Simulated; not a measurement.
# PGe, a composed functional: a self-consistent calculation at fixed positions

Program: an electronic-structure code (development build), plane waves with its own PAW datasets. The cell is a known structure type with other elements put in, then strained and with its atoms displaced. It was generated, and needn't be a real material.

## Input

Lengths are in Å, energies in eV and positions fractional. Keys for the starting density, mixing and convergence are left out.

```yaml
crystal:
  lattice:
    - [0.032532, 2.81971, 2.760522]
    - [2.879988, 0.059898, 2.733156]
    - [2.823817, 2.736172, 0.11607]
  atoms:
    - { symbol: P, position: [0.271297, 0.215907, 0.226755] }
    - { symbol: Ge, position: [0.03904, 0.931799, 0.011173] }
kpoints:
  mp_grid: { grid: [6, 6, 6], shift: [0.0, 0.5, 0.0] }
magnetization:
  spin_polarized: false
scf:
  occupations: { method: fermi_dirac }
  lower_state_search: "off"
hamiltonian:
  pseudopotentials: { kind: paw }
  xc: { exchange: r2scan, correlation: pbe }
basis:
  ecutwfc: 500
```

## Result

- Free energy: -5060.8748 eV per cell, -2530.4374 eV per atom (its zero depends on the PAW datasets)
- Energy extrapolated to zero smearing: -5060.8551 eV per cell
- Valence electrons: 19
- k-points at the start of the run: 108
- Spin: not polarised

Electrons near each atom are the smooth valence density's integral over a sphere (radii in Å: P 1.39, Ge 1.40). The spheres may overlap, only waves up to 11 Å⁻¹ are summed, and the values aren't ionic charges.

| Atom | Electrons |
|---|---|
| P 1 | 4.66 |
| Ge 2 | 13.07 |

Long-wave Fourier components of the smooth valence density, as its integral over the cell times exp(-iG·r), in electrons:

| h k l | d, Å | Re | Im |
|---|---|---|---|
| 1 1 1 | 3.264 | 9.52 | 3.16 |
| 1 0 0 | 3.213 | 9.42 | -4.43 |
| 0 1 0 | 3.165 | 9.42 | 2.18 |
| 0 0 1 | 3.081 | 10.0 | -2.57 |
| 0 1 1 | 2.834 | 7.30 | 2.72 |
| 1 0 1 | 2.745 | 7.29 | -2.88 |
| 1 1 0 | 2.685 | 7.55 | 1.56 |
| 1 2 1 | 1.982 | 6.49 | 3.86 |
| 1 -1 0 | 1.982 | 5.94 | -4.62 |
| 2 1 1 | 1.972 | 7.41 | -0.93 |
| 1 1 2 | 1.962 | 7.42 | 0.40 |
| 1 0 -1 | 1.918 | 7.12 | -1.28 |
| 0 1 -1 | 1.871 | 6.12 | 3.30 |
| 1 2 2 | 1.716 | 5.63 | 2.95 |

This state isn't known to be the ground state.
